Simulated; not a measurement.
# Fe2C2O6, r2SCAN: a self-consistent calculation at fixed positions

Program: an electronic-structure code (development build), plane waves with its own PAW datasets. The cell is strained, with displaced atoms. It was generated, and needn't be a real material.

## Input

Lengths are in Å, energies in eV and positions fractional. Keys for the starting density, mixing and convergence are left out.

```yaml
crystal:
  lattice:
    - [4.400955, 0.021864, -0.031042]
    - [-2.181543, 3.779636, 0.090429]
    - [-0.042398, -2.444078, 3.980878]
  atoms:
    - { symbol: Fe, position: [0.000324, 0.002166, 0.991799] }
    - { symbol: Fe, position: [0.500814, 0.994494, 0.493118] }
    - { symbol: C, position: [0.252591, 0.506278, 0.758957] }
    - { symbol: C, position: [0.758017, 0.504378, 0.250617] }
    - { symbol: O, position: [0.536574, 0.502024, 0.75161] }
    - { symbol: O, position: [0.249476, 0.790895, 0.749235] }
    - { symbol: O, position: [0.967789, 0.218646, 0.747735] }
    - { symbol: O, position: [0.471673, 0.50482, 0.254216] }
    - { symbol: O, position: [0.732629, 0.193064, 0.249122] }
    - { symbol: O, position: [0.038836, 0.792136, 0.252229] }
kpoints:
  mp_grid: { grid: [5, 6, 5], shift: [0.5, 0.5, 0.0] }
magnetization:
  spin_polarized: false
scf:
  occupations: { method: fermi_dirac }
  lower_state_search: "off"
hamiltonian:
  pseudopotentials: { kind: paw }
  xc: r2scan
basis:
  ecutwfc: 500
```

## Result

- Free energy: -12880.6161 eV per cell, -1288.0616 eV per atom (its zero depends on the PAW datasets)
- Energy extrapolated to zero smearing: -12880.6159 eV per cell
- Valence electrons: 76
- k-points at the start of the run: 75
- Spin: not polarised

Electrons near each atom are the smooth valence density's integral over a sphere (radii in Å: Fe 1.40, C 1.06, O 0.95). The spheres may overlap, only waves up to 11 Å⁻¹ are summed, and the values aren't ionic charges.

| Atom | Electrons |
|---|---|
| Fe 1 | 17.52 |
| Fe 2 | 17.77 |
| C 3 | 6.40 |
| C 4 | 6.20 |
| O 5 | 6.16 |
| O 6 | 6.18 |
| O 7 | 6.24 |
| O 8 | 6.17 |
| O 9 | 6.15 |
| O 10 | 6.20 |

Long-wave Fourier components of the smooth valence density, as its integral over the cell times exp(-iG·r), in electrons:

| h k l | d, Å | Re | Im |
|---|---|---|---|
| 0 0 1 | 4.028 | -0.09 | 0.12 |
| 1 0 0 | 3.652 | -0.49 | 0.06 |
| 1 -1 0 | 3.649 | 0.07 | 0.56 |
| 0 1 -1 | 3.574 | -0.33 | 0.04 |
| 0 1 0 | 3.269 | 15.1 | 0.67 |
| 1 0 -1 | 3.219 | 14.0 | -1.73 |
| 1 -1 1 | 3.163 | 14.3 | 0.77 |
| 1 -1 -1 | 2.401 | 26.8 | -1.06 |
| 1 0 1 | 2.379 | 26.9 | 1.25 |
| 0 1 -2 | 2.317 | 25.6 | -1.48 |
| 1 1 -1 | 2.200 | 11.1 | -0.70 |
| 2 -1 0 | 2.200 | 12.0 | -0.27 |
| 1 -2 1 | 2.180 | 12.2 | 0.59 |
| 0 1 1 | 2.076 | 0.19 | -0.91 |

This state isn't known to be the ground state.
